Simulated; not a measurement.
# P8Mg4Si4, PBE: a self-consistent calculation at fixed positions

Program: an electronic-structure code (development build), plane waves with its own PAW datasets. The cell is a slab in vacuum. It was generated, and needn't be a real material.

## Input

Lengths are in Å, energies in eV and positions fractional. Keys for the starting density, mixing and convergence are left out.

```yaml
crystal:
  lattice:
    - [6.345655, 0.0, 0.0]
    - [2.550636, -5.141642, 0.0]
    - [0.0, 0.0, 21.800131]
  atoms:
    - { symbol: P, position: [0.969627, 0.29915, 0.088274] }
    - { symbol: P, position: [0.492945, 0.014283, 0.341424] }
    - { symbol: P, position: [0.598585, 0.895722, 0.150025] }
    - { symbol: P, position: [0.11541, 0.664883, 0.406314] }
    - { symbol: P, position: [0.200762, 0.663509, 0.225456] }
    - { symbol: P, position: [0.766532, 0.255614, 0.454853] }
    - { symbol: P, position: [0.375942, 0.573949, 0.048121] }
    - { symbol: P, position: [0.866487, 0.29399, 0.287068] }
    - { symbol: Mg, position: [0.255604, 0.345997, 0.138] }
    - { symbol: Mg, position: [0.780733, 0.088156, 0.363332] }
    - { symbol: Mg, position: [0.712359, 0.652473, 0.077264] }
    - { symbol: Mg, position: [0.177885, 0.393066, 0.311224] }
    - { symbol: Si, position: [0.005585, 0.998214, 0.016886] }
    - { symbol: Si, position: [0.489649, 0.723291, 0.254871] }
    - { symbol: Si, position: [0.878715, 0.024448, 0.188867] }
    - { symbol: Si, position: [0.403278, 0.738842, 0.43342] }
kpoints:
  mp_grid: { grid: [3, 4, 1], shift: [0.0, 0.5, 0.0] }
magnetization:
  spin_polarized: false
scf:
  occupations: { method: fermi_dirac }
  lower_state_search: "off"
hamiltonian:
  pseudopotentials: { kind: paw }
  xc: pbe
basis:
  ecutwfc: 420
```

## Result

- Free energy: -16273.4937 eV per cell, -1017.0934 eV per atom (its zero depends on the PAW datasets)
- Energy extrapolated to zero smearing: -16273.3456 eV per cell
- Valence electrons: 96
- k-points at the start of the run: 6
- Spin: not polarised

Electrons near each atom are the smooth valence density's integral over a sphere (radii in Å: P 1.39, Mg 1.40, Si 1.40). The spheres may overlap, only waves up to 11 Å⁻¹ are summed, and the values aren't ionic charges.

| Atom | Electrons |
|---|---|
| P 1 | 4.84 |
| P 2 | 4.56 |
| P 3 | 4.65 |
| P 4 | 4.47 |
| P 5 | 4.81 |
| P 6 | 4.08 |
| P 7 | 4.21 |
| P 8 | 4.45 |
| Mg 9 | 9.20 |
| Mg 10 | 9.82 |
| Mg 11 | 9.93 |
| Mg 12 | 9.33 |
| Si 13 | 2.92 |
| Si 14 | 3.21 |
| Si 15 | 3.07 |
| Si 16 | 3.02 |

Long-wave Fourier components of the smooth valence density, as its integral over the cell times exp(-iG·r), in electrons:

| h k l | d, Å | Re | Im |
|---|---|---|---|
| 0 0 1 | 21.800 | 6.49 | -64.1 |
| 0 0 2 | 10.900 | -4.96 | -1.13 |
| 0 0 3 | 7.267 | 10.0 | -24.4 |
| 1 0 0 | 5.685 | 3.95 | 1.10 |
| 1 0 1 | 5.501 | -3.97 | -5.02 |
| 1 0 -1 | 5.501 | 1.01 | 0.75 |
| 0 0 4 | 5.450 | -17.0 | -14.7 |
| 0 1 0 | 5.142 | -7.57 | -6.22 |
| 1 1 0 | 5.106 | -3.41 | 5.96 |
| 1 0 2 | 5.040 | -4.75 | 12.7 |
| 1 0 -2 | 5.040 | 1.21 | 4.83 |
| 0 1 1 | 5.004 | -15.6 | 11.0 |
| 0 1 -1 | 5.004 | -2.03 | 1.55 |
| 1 1 1 | 4.971 | -2.50 | -2.15 |

This state isn't known to be the ground state.
